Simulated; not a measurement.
# LuGe2Co2, r2SCAN with spin-orbit coupling: a self-consistent calculation at fixed positions

Program: an electronic-structure code (development build), plane waves with its own PAW datasets. The cell is a known structure type with other elements put in, at an estimated volume. It was generated, and needn't be a real material.

## Input

Lengths are in Å, energies in eV and positions fractional. Keys for the starting density, mixing and convergence are left out.

```yaml
crystal:
  lattice:
    - [0.0, 3.965788, 0.0]
    - [3.965788, 0.0, 0.0]
    - [1.982894, 1.982894, -5.035724]
  atoms:
    - { symbol: Lu, position: [0.0, 0.0, 0.0] }
    - { symbol: Ge, position: [0.3725, 0.3725, 0.255] }
    - { symbol: Ge, position: [0.6275, 0.6275, 0.745] }
    - { symbol: Co, position: [0.75, 0.25, 0.5] }
    - { symbol: Co, position: [0.25, 0.75, 0.5] }
kpoints:
  mp_grid: { grid: [5, 5, 4], shift: [0.5, 0.5, 0.0] }
magnetization:
  noncollinear: true
  spin_orbit: true
scf:
  occupations: { method: fermi_dirac }
hamiltonian:
  pseudopotentials: { kind: paw_fr }
  xc: r2scan
basis:
  ecutwfc: 500
```

## Result

- Free energy: -33582.0076 eV per cell, -6716.4015 eV per atom (its zero depends on the PAW datasets)
- Energy extrapolated to zero smearing: -33581.9574 eV per cell
- Valence electrons: 87
- k-points at the start of the run: 33
- Spin: spinor wavefunctions, with every site's spin moment under 0.01 μB

Electrons near each atom are the smooth valence density's integral over a sphere (radii in Å: Lu 1.40, Ge 1.40, Co 1.39). The spheres may overlap, only waves up to 11 Å⁻¹ are summed, and the values aren't ionic charges.

| Atom | Electrons |
|---|---|
| Lu 1 | 22.83 |
| Ge 2 | 13.40 |
| Ge 3 | 13.40 |
| Co 4 | 16.89 |
| Co 5 | 16.89 |

Long-wave Fourier components of the smooth valence density, as its integral over the cell times exp(-iG·r), in electrons:

| h k l | d, Å | Re | Im |
|---|---|---|---|
| 0 0 1 | 5.036 | -9.79 | 0.00 |
| 0 1 0 | 3.690 | 4.07 | 0.00 |
| 0 1 1 | 3.690 | 4.07 | 0.00 |
| 1 0 0 | 3.690 | 4.07 | 0.00 |
| 1 0 1 | 3.690 | 4.07 | 0.00 |
| 1 1 1 | 2.804 | 10.6 | 0.00 |
| 1 -1 0 | 2.804 | 10.6 | 0.00 |
| 0 1 2 | 2.562 | 28.5 | 0.00 |
| 0 1 -1 | 2.562 | 28.5 | 0.00 |
| 1 0 2 | 2.562 | 28.5 | 0.00 |
| 1 0 -1 | 2.562 | 28.5 | 0.00 |
| 0 0 2 | 2.518 | 20.6 | 0.00 |
| 1 1 0 | 2.450 | 36.8 | 0.00 |
| 1 1 2 | 2.450 | 36.8 | 0.00 |

A later search on this cell and these settings reached a state 3.1 meV per atom lower, so the state above isn't the ground state.
